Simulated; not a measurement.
# Ba2O6Ni2N, PBE: a self-consistent calculation at fixed positions

Program: an electronic-structure code (development build), plane waves with its own PAW datasets. The cell is a crystal's, with a point defect. It was generated, and needn't be a real material.

## Input

Lengths are in Å, energies in eV and positions fractional. Keys for the starting density, mixing and convergence are left out.

```yaml
crystal:
  lattice:
    - [5.853118, -0.056578, -0.011806]
    - [-2.975557, 4.970126, 0.104888]
    - [-0.01008, 0.097592, 5.061564]
  atoms:
    - { symbol: Ba, position: [0.340288, 0.657501, 0.254887] }
    - { symbol: Ba, position: [0.663206, 0.335725, 0.755567] }
    - { symbol: O, position: [0.133942, 0.842766, 0.720624] }
    - { symbol: O, position: [0.292614, 0.131329, 0.225966] }
    - { symbol: O, position: [0.129293, 0.280476, 0.721447] }
    - { symbol: O, position: [0.827875, 0.130946, 0.240818] }
    - { symbol: O, position: [0.709292, 0.850223, 0.7143] }
    - { symbol: O, position: [0.830377, 0.690203, 0.218601] }
    - { symbol: Ni, position: [0.02095, 0.01216, 0.010554] }
    - { symbol: Ni, position: [0.997906, 0.986901, 0.521296] }
    - { symbol: "N", position: [0.308836, 0.48695, 0.774179] }
kpoints:
  mp_grid: { grid: [4, 4, 4], shift: [0.5, 0.5, 0.0] }
magnetization:
  spin_polarized: false
scf:
  occupations: { method: gaussian, width: 0.0173 }
  lower_state_search: "off"
hamiltonian:
  pseudopotentials: { kind: paw }
  xc: pbe
basis:
  ecutwfc: 420
```

## Result

- Free energy: -27362.3495 eV per cell, -2487.4863 eV per atom (its zero depends on the PAW datasets)
- Energy extrapolated to zero smearing: -27362.3483 eV per cell
- Valence electrons: 97
- k-points at the start of the run: 32
- Spin: not polarised

Electrons near each atom are the smooth valence density's integral over a sphere (radii in Å: Ba 1.40, O 0.95, Ni 1.38, N 1.02). The spheres may overlap, only waves up to 11 Å⁻¹ are summed, and the values aren't ionic charges.

| Atom | Electrons |
|---|---|
| Ba 1 | 7.40 |
| Ba 2 | 7.36 |
| O 3 | 5.66 |
| O 4 | 5.63 |
| O 5 | 6.32 |
| O 6 | 5.53 |
| O 7 | 5.63 |
| O 8 | 5.55 |
| Ni 9 | 18.67 |
| Ni 10 | 19.24 |
| N 11 | 5.79 |

Long-wave Fourier components of the smooth valence density, as its integral over the cell times exp(-iG·r), in electrons:

| h k l | d, Å | Re | Im |
|---|---|---|---|
| 1 -1 0 | 5.078 | 37.7 | 1.61 |
| 0 0 1 | 5.059 | -0.11 | 4.79 |
| 1 0 0 | 4.992 | 32.9 | -3.98 |
| 0 1 0 | 4.938 | 31.2 | 0.64 |
| 1 -1 -1 | 3.626 | 1.31 | -4.13 |
| 0 1 1 | 3.605 | 0.44 | -6.00 |
| 1 0 1 | 3.584 | 0.95 | -0.21 |
| 1 -1 1 | 3.543 | -0.75 | 1.42 |
| 1 0 -1 | 3.524 | -2.54 | -3.26 |
| 0 1 -1 | 3.466 | -2.47 | -0.60 |
| 2 -1 0 | 2.926 | 26.9 | -5.22 |
| 1 -2 0 | 2.893 | 23.4 | -5.10 |
| 1 1 0 | 2.846 | 25.9 | 1.15 |
| 1 -2 -1 | 2.552 | -1.66 | 1.80 |

This state isn't known to be the ground state.
